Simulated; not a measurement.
# BAs, a composed functional: a self-consistent calculation at fixed positions

Program: an electronic-structure code (development build), plane waves with its own PAW datasets. The cell matches entry 9008833 of the Crystallography Open Database, at 1.018 times its volume per atom.

## Input

Lengths are in Å, energies in eV and positions fractional. Keys for the starting density, mixing and convergence are left out.

```yaml
crystal:
  lattice:
    - [0.0, 2.402667, 2.402667]
    - [2.402667, 0.0, 2.402667]
    - [2.402667, 2.402667, 0.0]
  atoms:
    - { symbol: B, position: [0.0, 0.0, 0.0] }
    - { symbol: As, position: [0.25, 0.25, 0.25] }
kpoints:
  mp_grid: { grid: [6, 6, 6], shift: [0.0, 0.0, 0.0] }
magnetization:
  spin_polarized: false
scf:
  occupations: { method: fermi_dirac, width: 0.0643 }
  lower_state_search: "off"
hamiltonian:
  pseudopotentials: { kind: paw }
  xc:
    exchange: { pbe: { weight: 1.0, kappa: 0.606, mu: 0.2468 } }
    correlation: pbe
basis:
  ecutwfc: 420
```

## Result

- Free energy: -5021.2524 eV per cell, -2510.6262 eV per atom (its zero depends on the PAW datasets)
- Energy extrapolated to zero smearing: -5021.2524 eV per cell
- Valence electrons: 18
- k-points at the start of the run: 16
- Spin: not polarised

Electrons near each atom are the smooth valence density's integral over a sphere (radii in Å: B 1.15, As 1.40). The spheres may overlap, only waves up to 11 Å⁻¹ are summed, and the values aren't ionic charges.

| Atom | Electrons |
|---|---|
| B 1 | 3.04 |
| As 2 | 14.55 |

Long-wave Fourier components of the smooth valence density, as its integral over the cell times exp(-iG·r), in electrons:

| h k l | d, Å | Re | Im |
|---|---|---|---|
| 0 0 1 | 2.774 | 1.28 | -9.54 |
| 0 1 0 | 2.774 | 1.28 | -9.54 |
| 1 0 0 | 2.774 | 1.28 | -9.54 |
| 1 1 1 | 2.774 | 1.28 | 9.54 |
| 0 1 1 | 2.403 | -7.63 | 0.00 |
| 1 0 1 | 2.403 | -7.63 | 0.00 |
| 1 1 0 | 2.403 | -7.63 | 0.00 |
| 0 1 -1 | 1.699 | 6.15 | 0.00 |
| 1 0 -1 | 1.699 | 6.15 | 0.00 |
| 1 1 2 | 1.699 | 6.15 | 0.00 |
| 1 2 1 | 1.699 | 6.15 | 0.00 |
| 1 -1 0 | 1.699 | 6.15 | 0.00 |
| 2 1 1 | 1.699 | 6.15 | 0.00 |
| 0 1 2 | 1.449 | -0.04 | 4.79 |

This state isn't known to be the ground state.
